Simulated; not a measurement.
# Ga4ErV2, r2SCAN: a self-consistent calculation at fixed positions

Program: an electronic-structure code (development build), plane waves with its own PAW datasets. The cell is strained, with displaced atoms. It was generated, and needn't be a real material.

## Input

Lengths are in Å, energies in eV and positions fractional. Keys for the starting density, mixing and convergence are left out.

```yaml
crystal:
  lattice:
    - [0.014239, -0.056888, 5.437823]
    - [3.388937, -3.418302, 2.763628]
    - [3.365908, 3.409511, -2.745725]
  atoms:
    - { symbol: Ga, position: [0.309142, 0.987944, 0.619693] }
    - { symbol: Ga, position: [0.310656, 0.393402, 0.985287] }
    - { symbol: Ga, position: [0.704218, 0.009102, 0.404409] }
    - { symbol: Ga, position: [0.691029, 0.603113, 0.999665] }
    - { symbol: Er, position: [0.993622, 0.012741, 0.999027] }
    - { symbol: V, position: [0.744514, 0.50361, 0.483182] }
    - { symbol: V, position: [0.241119, 0.502137, 0.488172] }
kpoints:
  mp_grid: { grid: [4, 4, 4], shift: [0.5, 0.0, 0.5] }
magnetization:
  spin_polarized: false
scf:
  occupations: { method: fermi_dirac }
  lower_state_search: standard
hamiltonian:
  pseudopotentials: { kind: paw }
  xc: r2scan
basis:
  ecutwfc: 500
```

## Result

- Free energy: -33094.3934 eV per cell, -4727.7705 eV per atom (its zero depends on the PAW datasets)
- Energy extrapolated to zero smearing: -33094.1385 eV per cell
- Valence electrons: 100
- k-points at the start of the run: 32
- Spin: not polarised

Electrons near each atom are the smooth valence density's integral over a sphere (radii in Å: Ga 1.40, Er 1.40, V 1.40). The spheres may overlap, only waves up to 11 Å⁻¹ are summed, and the values aren't ionic charges.

| Atom | Electrons |
|---|---|
| Ga 1 | 12.21 |
| Ga 2 | 12.18 |
| Ga 3 | 12.15 |
| Ga 4 | 12.20 |
| Er 5 | 19.94 |
| V 6 | 11.99 |
| V 7 | 11.99 |

Long-wave Fourier components of the smooth valence density, as its integral over the cell times exp(-iG·r), in electrons:

| h k l | d, Å | Re | Im |
|---|---|---|---|
| 0 1 0 | 4.788 | 1.23 | -1.06 |
| 0 0 1 | 4.776 | 1.67 | 0.52 |
| 1 1 -1 | 4.283 | 4.55 | -1.01 |
| 1 1 0 | 4.246 | 5.65 | -0.56 |
| 1 0 -1 | 4.225 | 0.97 | 0.83 |
| 1 0 0 | 4.196 | 2.94 | 1.04 |
| 0 1 -1 | 3.385 | 3.42 | -3.96 |
| 0 1 1 | 3.377 | 2.94 | 0.35 |
| 2 1 -1 | 2.718 | 32.7 | -0.59 |
| 1 2 -1 | 2.670 | 18.1 | -2.45 |
| 1 1 -2 | 2.661 | 24.2 | 1.50 |
| 1 2 0 | 2.659 | 23.9 | -1.30 |
| 1 0 -2 | 2.645 | 20.6 | 2.63 |
| 1 1 1 | 2.634 | 21.3 | -2.22 |

This state isn't known to be the ground state.
